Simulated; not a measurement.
# Se4MnTi2, PBEsol with spin-orbit coupling: a self-consistent calculation at fixed positions

Program: an electronic-structure code (development build), plane waves with its own PAW datasets. The cell is a known structure type with other elements put in, at an estimated volume. It was generated, and needn't be a real material.

## Input

Lengths are in Å, energies in eV and positions fractional. Keys for the starting density, mixing and convergence are left out.

```yaml
crystal:
  lattice:
    - [0.0, 5.631451, 0.0]
    - [5.631451, 0.0, 0.0]
    - [2.815725, 2.815725, -5.337774]
  atoms:
    - { symbol: Se, position: [0.382, 0.361, 0.766] }
    - { symbol: Se, position: [0.639, 0.148, 0.234] }
    - { symbol: Se, position: [0.852, 0.873, 0.766] }
    - { symbol: Se, position: [0.127, 0.618, 0.234] }
    - { symbol: Mn, position: [0.25, 0.75, 0.5], spin: 4.5, spin_axis: [0.42282, 0.42282, -0.80153] }
    - { symbol: Ti, position: [0.75, 0.25, 0.5], spin: 1, spin_axis: [0.42282, 0.42282, -0.80153] }
    - { symbol: Ti, position: [0.0, 0.0, 0.0], spin: 1, spin_axis: [0.42282, 0.42282, -0.80153] }
kpoints:
  mp_grid: { grid: [4, 4, 4], shift: [0.0, 0.0, 0.5] }
magnetization:
  noncollinear: true
  spin_orbit: true
scf:
  occupations: { method: fermi_dirac }
hamiltonian:
  pseudopotentials: { kind: paw_fr }
  xc: pbesol
basis:
  ecutwfc: 420
```

## Result

- Free energy: -30518.6437 eV per cell, -4359.8062 eV per atom (its zero depends on the PAW datasets)
- Energy extrapolated to zero smearing: -30518.5517 eV per cell
- Valence electrons: 103
- k-points at the start of the run: 64
- Spin: spinor wavefunctions
- Total spin moment of the cell: about (1.3, 1.3, -2.5) μB

Electrons near each atom are the smooth valence density's integral over a sphere (radii in Å: Se 1.40, Mn 1.40, Ti 1.40). The spheres may overlap, only waves up to 11 Å⁻¹ are summed, and the values aren't ionic charges. The spin moments are the program's own, under a smooth weight round each atom that overlaps its neighbours', so an atom can show some of a neighbour's spin and they needn't add up to the total.

| Atom | Electrons | Spin moment (x, y, z), μB |
|---|---|---|
| Se 1 | 15.20 | 0.01, 0.01, -0.02 |
| Se 2 | 15.20 | 0.01, 0.01, -0.02 |
| Se 3 | 15.20 | 0.01, 0.01, -0.02 |
| Se 4 | 15.20 | 0.01, 0.01, -0.02 |
| Mn 5 | 14.13 | 1.55, 1.54, -2.93 |
| Ti 6 | 11.14 | -0.16, -0.16, 0.30 |
| Ti 7 | 11.11 | -0.18, -0.18, 0.34 |

Long-wave Fourier components of the smooth valence density, as its integral over the cell times exp(-iG·r), in electrons:

| h k l | d, Å | Re | Im |
|---|---|---|---|
| 0 0 1 | 5.338 | -7.42 | 0.00 |
| 0 1 0 | 4.981 | 8.50 | 0.70 |
| 1 0 0 | 4.981 | 8.50 | -0.70 |
| 0 1 1 | 4.981 | 8.50 | -0.70 |
| 1 0 1 | 4.981 | 8.50 | 0.70 |
| 1 -1 0 | 3.982 | -12.0 | 0.00 |
| 1 1 1 | 3.982 | -12.0 | 0.00 |
| 1 1 0 | 3.192 | 25.8 | 44.9 |
| 1 -1 1 | 3.192 | 25.8 | 44.9 |
| 1 -1 -1 | 3.192 | 25.8 | -44.9 |
| 1 1 2 | 3.192 | 25.8 | -44.9 |
| 0 1 -1 | 3.008 | 7.97 | -5.40 |
| 1 0 -1 | 3.008 | 7.97 | 5.40 |
| 0 1 2 | 3.008 | 7.97 | 5.40 |

This state isn't known to be the ground state.
